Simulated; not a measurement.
# Pr6In2N2, PBE +U: a self-consistent calculation at fixed positions

Program: an electronic-structure code (development build), plane waves with its own PAW datasets. The cell matches entry 1533890 of the Crystallography Open Database, at 1.010 times its volume per atom.

## Input

Lengths are in Å, energies in eV and positions fractional. Keys for the starting density, mixing and convergence are left out.

```yaml
crystal:
  lattice:
    - [5.02528115, 0.0, 0.0]
    - [0.0, 5.02528115, 0.0]
    - [0.0, 0.0, 10.0505623]
  atoms:
    - { symbol: Pr, position: [0.5, 0.5, 0.0], spin: 2.0 }
    - { symbol: Pr, position: [0.5, 0.5, 0.5], spin: 2.0 }
    - { symbol: Pr, position: [0.0, 0.5, 0.25], spin: 2.0 }
    - { symbol: Pr, position: [0.0, 0.5, 0.75], spin: 2.0 }
    - { symbol: Pr, position: [0.5, 0.0, 0.25], spin: 2.0 }
    - { symbol: Pr, position: [0.5, 0.0, 0.75], spin: 2.0 }
    - { symbol: In, position: [0.0, 0.0, 0.0] }
    - { symbol: In, position: [0.0, 0.0, 0.5] }
    - { symbol: "N", position: [0.5, 0.5, 0.25] }
    - { symbol: "N", position: [0.5, 0.5, 0.75] }
kpoints:
  mp_grid: { grid: [4, 4, 2], shift: [0.5, 0.5, 0.5] }
magnetization:
  spin_polarized: true
scf:
  occupations: { method: fermi_dirac, width: 0.0305 }
hamiltonian:
  pseudopotentials: { kind: paw }
  xc: pbe
  hubbard:
    projectors: all-electron-ortho-atomic
    sites: [{ species: Pr, l: f, u_eff: 2.7 }]
basis:
  ecutwfc: 420
```

## Result

- Free energy: -53576.7164 eV per cell, -5357.6716 eV per atom (its zero depends on the PAW datasets)
- Energy extrapolated to zero smearing: -53576.7075 eV per cell
- Valence electrons: 114
- k-points at the start of the run: 16 (the crystal's symmetry wasn't imposed)
- Spin: collinear
- Total spin moment of the cell: about 12.8 μB

Electrons near each atom are the smooth valence density's integral over a sphere (radii in Å: Pr 1.40, In 1.40, N 1.02). The spheres may overlap, only waves up to 11 Å⁻¹ are summed, and the values aren't ionic charges. The spin moments are the program's own, from other spheres that don't overlap.

| Atom | Electrons | Spin moment, μB |
|---|---|---|
| Pr 1 | 10.46 | 1.98 |
| Pr 2 | 10.46 | 1.98 |
| Pr 3 | 10.46 | 1.97 |
| Pr 4 | 10.46 | 1.97 |
| Pr 5 | 10.46 | 1.96 |
| Pr 6 | 10.46 | 1.96 |
| In 7 | 11.50 | -0.06 |
| In 8 | 11.50 | -0.06 |
| N 9 | 4.82 | -0.09 |
| N 10 | 4.82 | -0.09 |

Long-wave Fourier components of the smooth valence density, as its integral over the cell times exp(-iG·r), in electrons:

| h k l | d, Å | Re | Im |
|---|---|---|---|
| 0 0 2 | 5.025 | -6.32 | 0.00 |
| 0 1 0 | 5.025 | -6.33 | 0.00 |
| 1 0 0 | 5.025 | -6.33 | 0.00 |
| 0 1 2 | 3.553 | 11.4 | 0.00 |
| 0 1 -2 | 3.553 | 11.4 | 0.00 |
| 1 0 2 | 3.553 | 11.4 | 0.00 |
| 1 0 -2 | 3.553 | 11.4 | 0.00 |
| 1 1 0 | 3.553 | 11.5 | 0.00 |
| 1 -1 0 | 3.553 | 11.5 | 0.00 |
| 1 1 2 | 2.901 | 39.7 | 0.00 |
| 1 1 -2 | 2.901 | 39.7 | 0.00 |
| 1 -1 2 | 2.901 | 39.7 | 0.00 |
| 1 -1 -2 | 2.901 | 39.7 | 0.00 |
| 0 0 4 | 2.513 | 43.6 | 0.00 |

This state isn't known to be the ground state. An open f shell has many self-consistent states, and a run often ends in a higher one.
